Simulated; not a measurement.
# Zr6Zn2Fe, PBE: a self-consistent calculation at fixed positions

Program: an electronic-structure code (development build), plane waves with its own PAW datasets. The cell is a known structure type with other elements put in, at an estimated volume. It was generated, and needn't be a real material.

## Input

Lengths are in Å, energies in eV and positions fractional. Keys for the starting density, mixing and convergence are left out.

```yaml
crystal:
  lattice:
    - [7.948614, 0.0, 0.0]
    - [-3.974307, 6.883704, 0.0]
    - [0.0, 0.0, 3.372142]
  atoms:
    - { symbol: Zr, position: [0.2531, 0.0, 0.5] }
    - { symbol: Zr, position: [0.7469, 0.7469, 0.5] }
    - { symbol: Zr, position: [0.0, 0.2531, 0.5] }
    - { symbol: Zn, position: [0.3333, 0.6667, 0.5] }
    - { symbol: Zn, position: [0.6667, 0.3333, 0.5] }
    - { symbol: Fe, position: [0.0, 0.0, 0.0] }
    - { symbol: Zr, position: [0.6035, 0.0, 0.0] }
    - { symbol: Zr, position: [0.3965, 0.3965, 0.0] }
    - { symbol: Zr, position: [0.0, 0.6035, 0.0] }
kpoints:
  mp_grid: { grid: [3, 3, 5], shift: [0.0, 0.0, 0.0] }
magnetization:
  spin_polarized: false
scf:
  occupations: { method: fermi_dirac, width: 0.0345 }
  lower_state_search: "off"
hamiltonian:
  pseudopotentials: { kind: paw }
  xc: pbe
basis:
  ecutwfc: 420
```

## Result

- Free energy: -36223.1086 eV per cell, -4024.7898 eV per atom (its zero depends on the PAW datasets)
- Energy extrapolated to zero smearing: -36223.0831 eV per cell
- Valence electrons: 112
- k-points at the start of the run: 12
- Spin: not polarised

Electrons near each atom are the smooth valence density's integral over a sphere (radii in Å: Zr 1.40, Zn 1.40, Fe 1.40). The spheres may overlap, only waves up to 11 Å⁻¹ are summed, and the values aren't ionic charges.

| Atom | Electrons |
|---|---|
| Zr 1 | 10.09 |
| Zr 2 | 10.09 |
| Zr 3 | 10.09 |
| Zn 4 | 11.34 |
| Zn 5 | 11.34 |
| Fe 6 | 15.97 |
| Zr 7 | 9.92 |
| Zr 8 | 9.92 |
| Zr 9 | 9.92 |

Long-wave Fourier components of the smooth valence density, as its integral over the cell times exp(-iG·r), in electrons:

| h k l | d, Å | Re | Im |
|---|---|---|---|
| 0 1 0 | 6.884 | 7.67 | 0.00 |
| 1 0 0 | 6.884 | 7.67 | 0.00 |
| 1 -1 0 | 6.884 | 7.65 | 0.00 |
| 1 1 0 | 3.974 | 14.1 | 1.07 |
| 1 -2 0 | 3.974 | 14.1 | 1.07 |
| 2 -1 0 | 3.974 | 14.1 | -1.07 |
| 0 2 0 | 3.442 | 6.90 | 0.00 |
| 2 0 0 | 3.442 | 6.90 | 0.00 |
| 2 -2 0 | 3.442 | 6.92 | 0.00 |
| 0 0 1 | 3.372 | -5.97 | 0.00 |
| 0 1 1 | 3.028 | 10.8 | 0.00 |
| 0 1 -1 | 3.028 | 10.8 | 0.00 |
| 1 0 1 | 3.028 | 10.8 | 0.00 |
| 1 0 -1 | 3.028 | 10.8 | 0.00 |

This state isn't known to be the ground state.
